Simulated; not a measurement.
# AuPd3, a composed functional: a self-consistent calculation at fixed positions

Program: an electronic-structure code (development build), plane waves with its own PAW datasets. The cell is a known structure type with other elements put in, at an estimated volume. It was generated, and needn't be a real material.

## Input

Lengths are in Å, energies in eV and positions fractional. Keys for the starting density, mixing and convergence are left out.

```yaml
crystal:
  lattice:
    - [3.775918, 0.0, 0.0]
    - [0.0, 3.775918, 0.0]
    - [0.0, 0.0, 3.775918]
  atoms:
    - { symbol: Au, position: [0.0, 0.0, 0.0] }
    - { symbol: Pd, position: [0.0, 0.5, 0.5] }
    - { symbol: Pd, position: [0.5, 0.0, 0.5] }
    - { symbol: Pd, position: [0.5, 0.5, 0.0] }
kpoints:
  mp_grid: { grid: [3, 3, 3], shift: [0, 0, 0] }
magnetization:
  spin_polarized: false
scf:
  occupations: { method: gaussian, width: 0.144 }
hamiltonian:
  pseudopotentials: { kind: paw }
  xc: { preset: r2scan0, exx: 0.236 }
basis:
  ecutwfc: 500
```

## Result

The hybrid ran on the mesh above. Its free energy and density were then corrected to a 5×5×5 mesh, by adding the change that an r2SCAN run showed between the two meshes.

- Free energy: -34113.8214 eV per cell, -8528.4553 eV per atom (its zero depends on the PAW datasets)
- Valence electrons: 73
- k-points at the start of the run: 4
- Spin: not polarised

Electrons near each atom are the smooth valence density's integral over a sphere (radii in Å: Au 1.40, Pd 1.40). The spheres may overlap, only waves up to 11 Å⁻¹ are summed, and the values aren't ionic charges.

| Atom | Electrons |
|---|---|
| Au 1 | 18.29 |
| Pd 2 | 17.67 |
| Pd 3 | 17.67 |
| Pd 4 | 17.67 |

Long-wave Fourier components of the smooth valence density, as its integral over the cell times exp(-iG·r), in electrons:

| h k l | d, Å | Re | Im |
|---|---|---|---|
| 0 0 1 | 3.776 | 0.31 | 0.00 |
| 0 1 0 | 3.776 | 0.31 | 0.00 |
| 1 0 0 | 3.776 | 0.31 | 0.00 |
| 0 1 1 | 2.670 | -0.06 | 0.00 |
| 0 1 -1 | 2.670 | -0.06 | 0.00 |
| 1 0 1 | 2.670 | -0.06 | 0.00 |
| 1 0 -1 | 2.670 | -0.06 | 0.00 |
| 1 1 0 | 2.670 | -0.06 | 0.00 |
| 1 -1 0 | 2.670 | -0.06 | 0.00 |
| 1 1 1 | 2.180 | 33.3 | 0.00 |
| 1 1 -1 | 2.180 | 33.3 | 0.00 |
| 1 -1 1 | 2.180 | 33.3 | 0.00 |
| 1 -1 -1 | 2.180 | 33.3 | 0.00 |
| 0 0 2 | 1.888 | 26.7 | 0.00 |

This state isn't known to be the ground state.
